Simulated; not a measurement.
# Li4Zn2Sn2SSe7, PBE: a self-consistent calculation at fixed positions

Program: an electronic-structure code (development build), plane waves with its own PAW datasets. The cell is a crystal's, with a point defect. It was generated, and needn't be a real material.

## Input

Lengths are in Å, energies in eV and positions fractional. Keys for the starting density, mixing and convergence are left out.

```yaml
crystal:
  lattice:
    - [6.678462, -0.033533, -0.026713]
    - [-0.035266, 7.051756, -0.031119]
    - [-0.040514, -0.036806, 8.30737]
  atoms:
    - { symbol: Li, position: [0.386754, 0.180964, 0.402533] }
    - { symbol: Li, position: [0.868802, 0.82806, 0.853773] }
    - { symbol: Li, position: [0.387148, 0.673086, 0.124653] }
    - { symbol: Li, position: [0.859026, 0.314249, 0.600635] }
    - { symbol: Zn, position: [0.350298, 0.678306, 0.628748] }
    - { symbol: Zn, position: [0.859055, 0.350006, 0.109388] }
    - { symbol: Sn, position: [0.872612, 0.835168, 0.37239] }
    - { symbol: Sn, position: [0.387529, 0.148155, 0.867707] }
    - { symbol: S, position: [0.496123, 0.831898, 0.368023] }
    - { symbol: Se, position: [0.009974, 0.182362, 0.88637] }
    - { symbol: Se, position: [0.469238, 0.368871, 0.6109] }
    - { symbol: Se, position: [0.025469, 0.671049, 0.107847] }
    - { symbol: Se, position: [0.500879, 0.826931, 0.843634] }
    - { symbol: Se, position: [0.969475, 0.159055, 0.361974] }
    - { symbol: Se, position: [0.998123, 0.675319, 0.590134] }
    - { symbol: Se, position: [0.500549, 0.333409, 0.078892] }
kpoints:
  mp_grid: { grid: [3, 3, 2], shift: [0.5, 0.0, 0.0] }
magnetization:
  spin_polarized: false
scf:
  occupations: { method: fermi_dirac }
  lower_state_search: "off"
hamiltonian:
  pseudopotentials: { kind: paw }
  xc: pbe
basis:
  ecutwfc: 420
```

## Result

- Free energy: -58701.7306 eV per cell, -3668.8582 eV per atom (its zero depends on the PAW datasets)
- Energy extrapolated to zero smearing: -58701.7306 eV per cell
- Valence electrons: 182
- k-points at the start of the run: 10
- Spin: not polarised

Electrons near each atom are the smooth valence density's integral over a sphere (radii in Å: Li 1.40, Zn 1.40, Sn 1.40, S 1.32, Se 1.40). The spheres may overlap, only waves up to 11 Å⁻¹ are summed, and the values aren't ionic charges.

| Atom | Electrons |
|---|---|
| Li 1 | 2.76 |
| Li 2 | 2.74 |
| Li 3 | 2.84 |
| Li 4 | 2.71 |
| Zn 5 | 11.47 |
| Zn 6 | 11.28 |
| Sn 7 | 12.46 |
| Sn 8 | 12.47 |
| S 9 | 5.28 |
| Se 10 | 15.10 |
| Se 11 | 15.14 |
| Se 12 | 15.04 |
| Se 13 | 15.23 |
| Se 14 | 15.18 |
| Se 15 | 15.27 |
| Se 16 | 15.25 |

Long-wave Fourier components of the smooth valence density, as its integral over the cell times exp(-iG·r), in electrons:

| h k l | d, Å | Re | Im |
|---|---|---|---|
| 0 0 1 | 8.307 | 6.90 | 9.58 |
| 0 1 0 | 7.051 | -5.21 | -4.23 |
| 1 0 0 | 6.678 | 8.57 | -2.13 |
| 0 1 -1 | 5.399 | 6.15 | -22.9 |
| 0 1 1 | 5.352 | -3.05 | -19.5 |
| 1 0 -1 | 5.228 | -28.1 | 28.0 |
| 1 0 1 | 5.182 | 13.0 | -29.5 |
| 1 -1 0 | 4.873 | 2.91 | -5.94 |
| 1 1 0 | 4.824 | 8.53 | 11.3 |
| 1 -1 -1 | 4.204 | -7.06 | -4.86 |
| 1 -1 1 | 4.203 | -18.4 | -6.36 |
| 1 1 -1 | 4.195 | -17.5 | -8.64 |
| 0 0 2 | 4.153 | 13.1 | -5.69 |
| 1 1 1 | 4.149 | -2.23 | -22.6 |

This state isn't known to be the ground state.
